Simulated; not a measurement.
# Co2SmB2, PBE: a self-consistent calculation at fixed positions

Program: an electronic-structure code (development build), plane waves with its own PAW datasets. The cell is disordered. It was generated, and needn't be a real material.

## Input

Lengths are in Å, energies in eV and positions fractional. Keys for the starting density, mixing and convergence are left out.

```yaml
crystal:
  lattice:
    - [3.571709, 0.196262, -0.085791]
    - [-0.166899, 4.108923, -0.688401]
    - [0.643273, -0.704659, 4.288726]
  atoms:
    - { symbol: Co, position: [0.766413, 0.101905, 0.569487] }
    - { symbol: Co, position: [0.230858, 0.454576, 0.724837] }
    - { symbol: Sm, position: [0.32811, 0.082459, 0.100061] }
    - { symbol: B, position: [0.324802, 0.804028, 0.506162] }
    - { symbol: B, position: [0.885357, 0.597005, 0.45218] }
kpoints:
  mp_grid: { grid: [5, 5, 5], shift: [0.0, 0.5, 0.5] }
magnetization:
  spin_polarized: false
scf:
  occupations: { method: fermi_dirac }
  lower_state_search: "off"
hamiltonian:
  pseudopotentials: { kind: paw }
  xc: pbe
basis:
  ecutwfc: 420
```

## Result

- Free energy: -18803.2959 eV per cell, -3760.6592 eV per atom (its zero depends on the PAW datasets)
- Energy extrapolated to zero smearing: -18802.9747 eV per cell
- Valence electrons: 56
- k-points at the start of the run: 63
- Spin: not polarised

Electrons near each atom are the smooth valence density's integral over a sphere (radii in Å: Co 1.39, Sm 1.40, B 1.15). The spheres may overlap, only waves up to 11 Å⁻¹ are summed, and the values aren't ionic charges.

| Atom | Electrons |
|---|---|
| Co 1 | 17.41 |
| Co 2 | 17.26 |
| Sm 3 | 14.13 |
| B 4 | 3.09 |
| B 5 | 2.88 |

Long-wave Fourier components of the smooth valence density, as its integral over the cell times exp(-iG·r), in electrons:

| h k l | d, Å | Re | Im |
|---|---|---|---|
| 0 0 1 | 4.122 | -10.2 | 13.1 |
| 0 1 0 | 3.936 | 6.30 | -14.9 |
| 1 0 0 | 3.549 | -1.20 | -9.31 |
| 0 1 -1 | 3.475 | -4.59 | 14.3 |
| 1 0 1 | 2.875 | -1.97 | -10.7 |
| 1 1 0 | 2.716 | -3.64 | 14.6 |
| 1 -1 0 | 2.562 | -5.15 | 13.1 |
| 1 -1 1 | 2.554 | -13.5 | -16.6 |
| 1 0 -1 | 2.535 | -7.21 | -16.8 |
| 0 1 1 | 2.469 | 2.76 | -7.68 |
| 1 1 -1 | 2.417 | 5.14 | -13.8 |
| 1 1 1 | 2.143 | -23.3 | -8.31 |
| 0 1 -2 | 2.138 | 23.9 | 6.80 |
| 0 0 2 | 2.061 | -0.42 | -15.3 |

This state isn't known to be the ground state.
